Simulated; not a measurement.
# C4N2SiPH13, a composed functional: a self-consistent calculation at fixed positions

Program: an electronic-structure code (development build), plane waves with its own PAW datasets. The system is an isolated atom, molecule or cluster in a periodic box.

## Input

Lengths are in Å, energies in eV and positions fractional. Keys for the starting density, mixing and convergence are left out.

```yaml
crystal:
  lattice:
    - [16.359886, 0.0, 0.0]
    - [0.0, 15.929189, 0.0]
    - [0.0, 0.0, 14.851145]
  atoms:
    - { symbol: C, position: [0.352102407, 0.637830849, 0.470882224] }
    - { symbol: "N", position: [0.383774712, 0.616630835, 0.395131774] }
    - { symbol: Si, position: [0.375951218, 0.572060679, 0.569575728] }
    - { symbol: C, position: [0.450648188, 0.480638263, 0.538631924] }
    - { symbol: C, position: [0.474995031, 0.442144446, 0.627108059] }
    - { symbol: P, position: [0.52810449, 0.340048929, 0.591941849] }
    - { symbol: "N", position: [0.602085271, 0.383206406, 0.512657132] }
    - { symbol: C, position: [0.652296439, 0.445036261, 0.550043238] }
    - { symbol: H, position: [0.30439802, 0.687371595, 0.470030624] }
    - { symbol: H, position: [0.375826858, 0.653765453, 0.335322101] }
    - { symbol: H, position: [0.417960608, 0.62267299, 0.635849586] }
    - { symbol: H, position: [0.308166421, 0.538306075, 0.609518603] }
    - { symbol: H, position: [0.417522109, 0.44193373, 0.500942104] }
    - { symbol: H, position: [0.500558475, 0.510248531, 0.500434085] }
    - { symbol: H, position: [0.432958131, 0.42793161, 0.664677899] }
    - { symbol: H, position: [0.524976515, 0.481139217, 0.658864962] }
    - { symbol: H, position: [0.474009621, 0.312628405, 0.535085508] }
    - { symbol: H, position: [0.565103531, 0.409719752, 0.461172683] }
    - { symbol: H, position: [0.674865604, 0.424130139, 0.60764829] }
    - { symbol: H, position: [0.617757414, 0.498518829, 0.563148841] }
    - { symbol: H, position: [0.69560198, 0.460601906, 0.504574143] }
kpoints:
  mp_grid: { grid: [1, 1, 1], shift: [0.0, 0.0, 0.0] }
magnetization:
  spin_polarized: false
scf:
  occupations: { method: fermi_dirac }
  lower_state_search: "off"
hamiltonian:
  pseudopotentials: { kind: paw }
  xc: { exchange: r2scan, correlation: pbesol }
basis:
  ecutwfc: 500
```

## Result

- Free energy: -3393.6407 eV per cell, -161.6019 eV per atom (its zero depends on the PAW datasets)
- Energy extrapolated to zero smearing: -3393.6407 eV per cell
- Valence electrons: 48
- k-points at the start of the run: 1
- Spin: not polarised

Electrons near each atom are the smooth valence density's integral over a sphere (radii in Å: C 1.06, N 1.02, Si 1.40, P 1.39, H 0.66). The spheres may overlap, only waves up to 11 Å⁻¹ are summed, and the values aren't ionic charges.

| Atom | Electrons |
|---|---|
| C 1 | 4.67 |
| N 2 | 5.32 |
| Si 3 | 4.39 |
| C 4 | 4.66 |
| C 5 | 4.72 |
| P 6 | 5.30 |
| N 7 | 5.43 |
| C 8 | 5.13 |
| H 9 | 0.87 |
| H 10 | 0.87 |
| H 11 | 0.76 |
| H 12 | 0.81 |
| H 13 | 1.02 |
| H 14 | 0.87 |
| H 15 | 1.15 |
| H 16 | 0.84 |
| H 17 | 0.87 |
| H 18 | 0.91 |
| H 19 | 1.03 |
| H 20 | 0.97 |
| H 21 | 1.00 |

Long-wave Fourier components of the smooth valence density, as its integral over the cell times exp(-iG·r), in electrons:

| h k l | d, Å | Re | Im |
|---|---|---|---|
| 1 0 0 | 16.360 | -36.7 | -4.84 |
| 0 1 0 | 15.929 | -37.5 | -3.11 |
| 0 0 1 | 14.851 | -40.8 | 8.89 |
| 1 1 0 | 11.413 | 40.0 | 7.59 |
| 1 -1 0 | 11.413 | 17.3 | -1.69 |
| 1 0 1 | 10.996 | 28.2 | -4.68 |
| 1 0 -1 | 10.996 | 33.6 | 11.1 |
| 0 1 1 | 10.863 | 38.6 | -4.88 |
| 0 1 -1 | 10.863 | 25.1 | 10.8 |
| 1 1 1 | 9.049 | -38.0 | 0.03 |
| 1 1 -1 | 9.049 | -30.1 | -11.8 |
| 1 -1 1 | 9.049 | -7.03 | 9.91 |
| 1 -1 -1 | 9.049 | -21.2 | -4.95 |
| 2 0 0 | 8.180 | 12.7 | 6.74 |

This state isn't known to be the ground state.
